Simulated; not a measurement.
# F6TiRb2K, r2SCAN: a self-consistent calculation at fixed positions

Program: an electronic-structure code (development build), plane waves with its own PAW datasets. The cell is strained, with displaced atoms. It was generated, and needn't be a real material.

## Input

Lengths are in Å, energies in eV and positions fractional. Keys for the starting density, mixing and convergence are left out.

```yaml
crystal:
  lattice:
    - [0.054164, 4.525798, 4.357969]
    - [4.512737, -0.071507, 4.48364]
    - [4.428108, 4.56684, 0.013122]
  atoms:
    - { symbol: F, position: [0.77938, 0.19411, 0.255836] }
    - { symbol: F, position: [0.214761, 0.753498, 0.217183] }
    - { symbol: F, position: [0.176928, 0.836941, 0.74645] }
    - { symbol: F, position: [0.743313, 0.221132, 0.804837] }
    - { symbol: F, position: [0.20368, 0.252989, 0.788726] }
    - { symbol: F, position: [0.771064, 0.777683, 0.202201] }
    - { symbol: Ti, position: [0.990195, 0.011753, 0.038215] }
    - { symbol: Rb, position: [0.235511, 0.259271, 0.212212] }
    - { symbol: Rb, position: [0.717218, 0.730578, 0.799415] }
    - { symbol: K, position: [0.480351, 0.544814, 0.51196] }
kpoints:
  mp_grid: { grid: [4, 4, 4], shift: [0.0, 0.5, 0.5] }
magnetization:
  spin_polarized: false
scf:
  occupations: { method: gaussian, width: 0.0355 }
  lower_state_search: "off"
hamiltonian:
  pseudopotentials: { kind: paw }
  xc: r2scan
basis:
  ecutwfc: 500
```

## Result

- Free energy: -15475.6155 eV per cell, -1547.5616 eV per atom (its zero depends on the PAW datasets)
- Energy extrapolated to zero smearing: -15475.6065 eV per cell
- Valence electrons: 81
- k-points at the start of the run: 32
- Spin: not polarised

Electrons near each atom are the smooth valence density's integral over a sphere (radii in Å: F 0.96, Ti 1.40, Rb 1.40, K 1.40). The spheres may overlap, only waves up to 11 Å⁻¹ are summed, and the values aren't ionic charges.

| Atom | Electrons |
|---|---|
| F 1 | 6.79 |
| F 2 | 6.76 |
| F 3 | 6.73 |
| F 4 | 6.71 |
| F 5 | 6.74 |
| F 6 | 6.75 |
| Ti 7 | 11.69 |
| Rb 8 | 7.45 |
| Rb 9 | 7.45 |
| K 10 | 7.96 |

Long-wave Fourier components of the smooth valence density, as the integral over the cell of the density times exp(-iG·r), in electrons:

| h k l | d, Å | Re | Im |
|---|---|---|---|
| 0 1 0 | 5.280 | 9.65 | 0.68 |
| 1 1 1 | 5.171 | 5.62 | -0.27 |
| 0 0 1 | 5.146 | 12.5 | -1.84 |
| 1 0 0 | 5.084 | 9.82 | 0.53 |
| 1 0 1 | 4.581 | 16.5 | -0.38 |
| 0 1 1 | 4.442 | 16.6 | -4.52 |
| 1 1 0 | 4.412 | 16.7 | 0.12 |
| 0 1 -1 | 3.218 | 9.99 | -0.47 |
| 1 -1 0 | 3.199 | 13.3 | 3.65 |
| 1 2 1 | 3.180 | 10.5 | 0.64 |
| 1 1 2 | 3.179 | 9.80 | -4.87 |
| 2 1 1 | 3.139 | 10.5 | -1.46 |
| 1 0 -1 | 3.082 | 10.4 | 4.89 |
| 1 -1 1 | 2.777 | 8.58 | -0.02 |

This state isn't known to be the ground state.
